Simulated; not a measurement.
# CsFeO3, r2SCAN: a self-consistent calculation at fixed positions

Program: an electronic-structure code (development build), plane waves with its own PAW datasets. The cell is a known structure type with other elements put in, at an estimated volume. It was generated, and needn't be a real material.

## Input

Lengths are in Å, energies in eV and positions fractional. Keys for the starting density, mixing and convergence are left out.

```yaml
crystal:
  lattice:
    - [-4.05346476, 0.0, 0.0]
    - [0.0, -2.88759005, 2.89781828]
    - [0.0, 2.88759005, 2.89781828]
  atoms:
    - { symbol: Cs, position: [0.0, 0.0, 0.0] }
    - { symbol: Fe, position: [0.5, 0.517, 0.517] }
    - { symbol: O, position: [0.0, 0.489, 0.489] }
    - { symbol: O, position: [0.5, 0.99233, 0.50453] }
    - { symbol: O, position: [0.5, 0.50453, 0.99233] }
kpoints:
  mp_grid: { grid: [5, 5, 5], shift: [0.0, 0.5, 0.5] }
magnetization:
  spin_polarized: false
scf:
  occupations: { method: cold, width: 0.091 }
  lower_state_search: "off"
hamiltonian:
  pseudopotentials: { kind: paw }
  xc: r2scan
basis:
  ecutwfc: 500
```

## Result

- Free energy: -11872.6754 eV per cell, -2374.5351 eV per atom (its zero depends on the PAW datasets)
- Energy extrapolated to zero smearing: -11872.6717 eV per cell
- Valence electrons: 43
- k-points at the start of the run: 27
- Spin: not polarised

Electrons near each atom are the smooth valence density's integral over a sphere (radii in Å: Cs 1.40, Fe 1.40, O 0.95). The spheres may overlap, only waves up to 11 Å⁻¹ are summed, and the values aren't ionic charges.

| Atom | Electrons |
|---|---|
| Cs 1 | 6.75 |
| Fe 2 | 15.80 |
| O 3 | 5.51 |
| O 4 | 5.51 |
| O 5 | 5.51 |

Long-wave Fourier components of the smooth valence density, as its integral over the cell times exp(-iG·r), in electrons:

| h k l | d, Å | Re | Im |
|---|---|---|---|
| 0 1 0 | 4.091 | -13.0 | 1.43 |
| 0 0 1 | 4.091 | -13.0 | 1.43 |
| 1 0 0 | 4.053 | -13.1 | 0.00 |
| 0 1 1 | 2.898 | 9.08 | -1.96 |
| 0 1 -1 | 2.888 | 9.38 | 0.00 |
| 1 0 1 | 2.879 | 9.26 | -1.82 |
| 1 0 -1 | 2.879 | 9.26 | 1.82 |
| 1 1 0 | 2.879 | 9.26 | -1.82 |
| 1 -1 0 | 2.879 | 9.26 | 1.82 |
| 1 1 1 | 2.357 | 2.93 | 2.74 |
| 1 -1 -1 | 2.357 | 2.93 | -2.74 |
| 1 1 -1 | 2.352 | 2.71 | 0.00 |
| 1 -1 1 | 2.352 | 2.71 | 0.00 |
| 0 2 0 | 2.045 | 18.1 | -1.26 |

This state isn't known to be the ground state.
